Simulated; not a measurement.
# Al2HgS4, r2SCAN: a self-consistent calculation at fixed positions

Program: an electronic-structure code (development build), plane waves with its own PAW datasets. The cell is strained, with displaced atoms. It was generated, and needn't be a real material.

## Input

Lengths are in Å, energies in eV and positions fractional. Keys for the starting density, mixing and convergence are left out.

```yaml
crystal:
  lattice:
    - [0.002011, 5.190955, -0.033585]
    - [5.347913, 0.002011, 0.10774]
    - [2.574251, 2.627878, -5.036845]
  atoms:
    - { symbol: Al, position: [0.496938, 0.45879, 0.991735] }
    - { symbol: Hg, position: [0.001195, 0.004884, 0.003595] }
    - { symbol: Al, position: [0.71238, 0.244641, 0.520068] }
    - { symbol: S, position: [0.408471, 0.432575, 0.730492] }
    - { symbol: S, position: [0.559286, 0.125411, 0.286029] }
    - { symbol: S, position: [0.921735, 0.847976, 0.702571] }
    - { symbol: S, position: [0.115076, 0.632507, 0.260683] }
kpoints:
  mp_grid: { grid: [4, 4, 4], shift: [0.0, 0.5, 0.5] }
magnetization:
  spin_polarized: false
scf:
  occupations: { method: fermi_dirac }
  lower_state_search: "off"
hamiltonian:
  pseudopotentials: { kind: paw }
  xc: r2scan
basis:
  ecutwfc: 500
```

## Result

- Free energy: -18536.3718 eV per cell, -2648.0531 eV per atom (its zero depends on the PAW datasets)
- Energy extrapolated to zero smearing: -18536.3718 eV per cell
- Valence electrons: 50
- k-points at the start of the run: 32
- Spin: not polarised

Electrons near each atom are the smooth valence density's integral over a sphere (radii in Å: Al 1.40, Hg 1.40, S 1.32). The spheres may overlap, only waves up to 11 Å⁻¹ are summed, and the values aren't ionic charges.

| Atom | Electrons |
|---|---|
| Al 1 | 2.85 |
| Hg 2 | 18.81 |
| Al 3 | 2.43 |
| S 4 | 5.74 |
| S 5 | 5.58 |
| S 6 | 5.34 |
| S 7 | 5.52 |

Long-wave Fourier components of the smooth valence density, as the integral over the cell of the density times exp(-iG·r), in electrons:

| h k l | d, Å | Re | Im |
|---|---|---|---|
| 0 0 1 | 5.071 | 13.4 | -0.25 |
| 0 1 0 | 4.808 | 13.6 | -0.33 |
| 0 1 1 | 4.652 | 12.7 | -1.83 |
| 1 0 1 | 4.644 | 13.9 | -1.67 |
| 1 0 0 | 4.597 | 13.8 | -0.40 |
| 1 1 1 | 3.726 | 14.7 | 0.71 |
| 1 -1 0 | 3.721 | 14.4 | -2.96 |
| 1 -1 1 | 3.054 | 12.7 | 10.9 |
| 1 1 0 | 3.030 | 14.2 | 9.99 |
| 1 1 2 | 2.976 | 13.0 | -10.9 |
| 1 -1 -1 | 2.949 | 13.4 | -8.66 |
| 0 1 -1 | 2.910 | 12.1 | 0.88 |
| 1 0 2 | 2.849 | 12.4 | -0.78 |
| 1 0 -1 | 2.816 | 12.1 | -0.66 |

This state isn't known to be the ground state.
